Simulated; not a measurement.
# Cu6Sn2, r2SCAN with spin-orbit coupling: a self-consistent calculation at fixed positions

Program: an electronic-structure code (development build), plane waves with its own PAW datasets. The cell is a known structure type with other elements put in, then strained and with its atoms displaced. It was generated, and needn't be a real material.

## Input

Lengths are in Å, energies in eV and positions fractional. Keys for the starting density, mixing and convergence are left out.

```yaml
crystal:
  lattice:
    - [5.316544, -0.030202, -0.041134]
    - [-0.024191, 4.511789, 0.029249]
    - [-0.035733, 0.031722, 4.729953]
  atoms:
    - { symbol: Cu, position: [0.965333, 0.259239, 0.595419] }
    - { symbol: Cu, position: [0.541015, 0.262841, 0.667462] }
    - { symbol: Cu, position: [0.507329, 0.681269, 0.34695] }
    - { symbol: Cu, position: [0.055151, 0.712997, 0.357743] }
    - { symbol: Cu, position: [0.274563, 0.753299, 0.81422] }
    - { symbol: Cu, position: [0.75341, 0.286157, 0.200483] }
    - { symbol: Sn, position: [0.282175, 0.231801, 0.176052] }
    - { symbol: Sn, position: [0.719959, 0.741733, 0.830569] }
kpoints:
  mp_grid: { grid: [4, 4, 4], shift: [0.5, 0.0, 0.5] }
magnetization:
  noncollinear: true
  spin_orbit: true
scf:
  occupations: { method: gaussian, width: 0.0345 }
hamiltonian:
  pseudopotentials: { kind: paw_fr }
  xc: r2scan
basis:
  ecutwfc: 500
```

## Result

- Free energy: -51832.0401 eV per cell, -6479.0050 eV per atom (its zero depends on the PAW datasets)
- Energy extrapolated to zero smearing: -51832.0391 eV per cell
- Valence electrons: 142
- k-points at the start of the run: 32
- Spin: spinor wavefunctions, with every site's spin moment under 0.01 μB

Electrons near each atom are the smooth valence density's integral over a sphere (radii in Å: Cu 1.40, Sn 1.40). The spheres may overlap, only waves up to 11 Å⁻¹ are summed, and the values aren't ionic charges.

| Atom | Electrons |
|---|---|
| Cu 1 | 18.85 |
| Cu 2 | 18.91 |
| Cu 3 | 18.93 |
| Cu 4 | 18.73 |
| Cu 5 | 18.68 |
| Cu 6 | 18.94 |
| Sn 7 | 12.47 |
| Sn 8 | 12.54 |

Long-wave Fourier components of the smooth valence density, as its integral over the cell times exp(-iG·r), in electrons:

| h k l | d, Å | Re | Im |
|---|---|---|---|
| 1 0 0 | 5.316 | -7.58 | 3.30 |
| 0 0 1 | 4.729 | -20.7 | -3.58 |
| 0 1 0 | 4.511 | -16.0 | -1.43 |
| 1 0 -1 | 3.560 | -11.9 | 2.78 |
| 1 0 1 | 3.507 | -3.81 | -8.32 |
| 1 -1 0 | 3.458 | -21.1 | -2.26 |
| 1 1 0 | 3.421 | 27.5 | -7.50 |
| 0 1 1 | 3.286 | 7.42 | 13.3 |
| 0 1 -1 | 3.243 | 5.44 | -3.97 |
| 1 -1 -1 | 2.818 | 4.94 | -1.61 |
| 1 1 1 | 2.772 | -7.95 | 0.78 |
| 1 1 -1 | 2.772 | -3.29 | 1.18 |
| 1 -1 1 | 2.765 | 0.72 | -8.00 |
| 2 0 0 | 2.658 | 8.38 | -6.07 |

This state isn't known to be the ground state.
